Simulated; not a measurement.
# ReO6Sr2Zn, PBE: a self-consistent calculation at fixed positions

Program: an electronic-structure code (development build), plane waves with its own PAW datasets. The cell is strained, with displaced atoms. It was generated, and needn't be a real material.

## Input

Lengths are in Å, energies in eV and positions fractional. Keys for the starting density, mixing and convergence are left out.

```yaml
crystal:
  lattice:
    - [0.054719, 5.433239, -0.050634]
    - [5.500264, 0.054719, 0.062538]
    - [2.732619, 2.780309, -3.936585]
  atoms:
    - { symbol: Re, position: [0.497898, 0.496353, 0.004096] }
    - { symbol: O, position: [0.259903, 0.259026, 0.483784] }
    - { symbol: O, position: [0.765267, 0.728479, 0.518492] }
    - { symbol: O, position: [0.221932, 0.306737, 0.988649] }
    - { symbol: O, position: [0.301761, 0.784762, 0.002597] }
    - { symbol: O, position: [0.783521, 0.691908, 0.010429] }
    - { symbol: O, position: [0.71805, 0.254397, 0.973534] }
    - { symbol: Sr, position: [0.733287, 0.231952, 0.528426] }
    - { symbol: Sr, position: [0.258763, 0.751929, 0.49323] }
    - { symbol: Zn, position: [0.984263, 0.98483, 0.999211] }
kpoints:
  mp_grid: { grid: [4, 4, 5], shift: [0.0, 0.0, 0.5] }
magnetization:
  spin_polarized: false
scf:
  occupations: { method: fermi_dirac }
  lower_state_search: "off"
hamiltonian:
  pseudopotentials: { kind: paw }
  xc: pbe
basis:
  ecutwfc: 420
```

## Result

- Free energy: -24686.1242 eV per cell, -2468.6124 eV per atom (its zero depends on the PAW datasets)
- Energy extrapolated to zero smearing: -24686.0396 eV per cell
- Valence electrons: 83
- k-points at the start of the run: 42
- Spin: not polarised

Electrons near each atom are the smooth valence density's integral over a sphere (radii in Å: Re 1.40, O 0.95, Sr 1.40, Zn 1.40). The spheres may overlap, only waves up to 11 Å⁻¹ are summed, and the values aren't ionic charges.

| Atom | Electrons |
|---|---|
| Re 1 | 15.16 |
| O 2 | 5.78 |
| O 3 | 5.77 |
| O 4 | 5.75 |
| O 5 | 5.80 |
| O 6 | 5.79 |
| O 7 | 5.87 |
| Sr 8 | 8.12 |
| Sr 9 | 8.11 |
| Zn 10 | 11.93 |

Long-wave Fourier components of the smooth valence density, as its integral over the cell times exp(-iG·r), in electrons:

| h k l | d, Å | Re | Im |
|---|---|---|---|
| 0 1 0 | 4.559 | -4.06 | 0.60 |
| 1 0 1 | 4.513 | -3.74 | 1.16 |
| 0 1 1 | 4.462 | -1.61 | 0.91 |
| 1 0 0 | 4.434 | -2.57 | 0.93 |
| 0 0 1 | 3.941 | 17.7 | 1.49 |
| 1 1 1 | 3.904 | 16.3 | 0.47 |
| 1 -1 0 | 3.825 | 16.1 | -1.76 |
| 1 -1 1 | 2.786 | 14.3 | -1.19 |
| 1 1 0 | 2.777 | 14.5 | 1.43 |
| 1 1 2 | 2.770 | 13.9 | 1.29 |
| 0 2 1 | 2.749 | 17.1 | 3.91 |
| 2 0 1 | 2.716 | 17.0 | 0.69 |
| 1 -1 -1 | 2.706 | 13.8 | 1.32 |
| 0 1 -1 | 2.392 | -1.45 | 0.29 |

This state isn't known to be the ground state.
